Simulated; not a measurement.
# ErAl8Fe4, r2SCAN: a self-consistent calculation at fixed positions

Program: an electronic-structure code (development build), plane waves with its own PAW datasets. The cell is a known structure type with other elements put in, at an estimated volume. It was generated, and needn't be a real material.

## Input

Lengths are in Å, energies in eV and positions fractional. Keys for the starting density, mixing and convergence are left out.

```yaml
crystal:
  lattice:
    - [0.0, 0.0, 5.094146]
    - [4.406086, -4.406086, 2.547073]
    - [4.406086, 4.406086, -2.547073]
  atoms:
    - { symbol: Er, position: [0.0, 0.0, 0.0] }
    - { symbol: Al, position: [0.5, 0.7807, 0.7807] }
    - { symbol: Al, position: [0.2807, 0.2193, 0.7807] }
    - { symbol: Al, position: [0.5, 0.2193, 0.2193] }
    - { symbol: Al, position: [0.7193, 0.7807, 0.2193] }
    - { symbol: Al, position: [0.0, 0.34049, 0.34049] }
    - { symbol: Al, position: [0.34049, 0.65951, 0.34049] }
    - { symbol: Al, position: [0.0, 0.65951, 0.65951] }
    - { symbol: Al, position: [0.65951, 0.34049, 0.65951] }
    - { symbol: Fe, position: [0.5, 0.0, 0.5] }
    - { symbol: Fe, position: [0.5, 0.5, 0.0] }
    - { symbol: Fe, position: [0.0, 0.0, 0.5] }
    - { symbol: Fe, position: [0.0, 0.5, 0.0] }
kpoints:
  mp_grid: { grid: [4, 3, 3], shift: [0.5, 0.5, 0.5] }
magnetization:
  spin_polarized: false
scf:
  occupations: { method: cold, width: 0.0175 }
  lower_state_search: standard
hamiltonian:
  pseudopotentials: { kind: paw }
  xc: r2scan
basis:
  ecutwfc: 500
```

## Result

- Free energy: -34365.4367 eV per cell, -2643.4951 eV per atom (its zero depends on the PAW datasets)
- Energy extrapolated to zero smearing: -34365.4365 eV per cell
- Valence electrons: 110
- k-points at the start of the run: 12
- Spin: not polarised

Electrons near each atom are the smooth valence density's integral over a sphere (radii in Å: Er 1.40, Al 1.40, Fe 1.40). The spheres may overlap, only waves up to 11 Å⁻¹ are summed, and the values aren't ionic charges.

| Atom | Electrons |
|---|---|
| Er 1 | 20.02 |
| Al 2 | 2.35 |
| Al 3 | 2.35 |
| Al 4 | 2.35 |
| Al 5 | 2.35 |
| Al 6 | 2.18 |
| Al 7 | 2.19 |
| Al 8 | 2.18 |
| Al 9 | 2.19 |
| Fe 10 | 15.90 |
| Fe 11 | 15.90 |
| Fe 12 | 15.90 |
| Fe 13 | 15.90 |

Long-wave Fourier components of the smooth valence density, as its integral over the cell times exp(-iG·r), in electrons:

| h k l | d, Å | Re | Im |
|---|---|---|---|
| 0 0 1 | 6.231 | 16.7 | 0.00 |
| 0 1 0 | 6.231 | 16.7 | 0.00 |
| 1 0 0 | 4.410 | 15.6 | 0.00 |
| 1 0 -1 | 4.410 | 15.6 | 0.00 |
| 1 1 0 | 4.410 | 15.6 | 0.00 |
| 1 1 -1 | 4.410 | 15.6 | 0.00 |
| 0 1 1 | 4.406 | -34.9 | 0.00 |
| 0 1 -1 | 4.406 | -35.0 | 0.00 |
| 1 0 1 | 3.117 | 14.6 | 0.00 |
| 1 0 -2 | 3.117 | 14.6 | 0.00 |
| 1 1 1 | 3.117 | 14.6 | 0.00 |
| 1 1 -2 | 3.117 | 14.6 | 0.00 |
| 1 2 0 | 3.117 | 14.6 | 0.00 |
| 1 2 -1 | 3.117 | 14.6 | 0.00 |

This state isn't known to be the ground state.
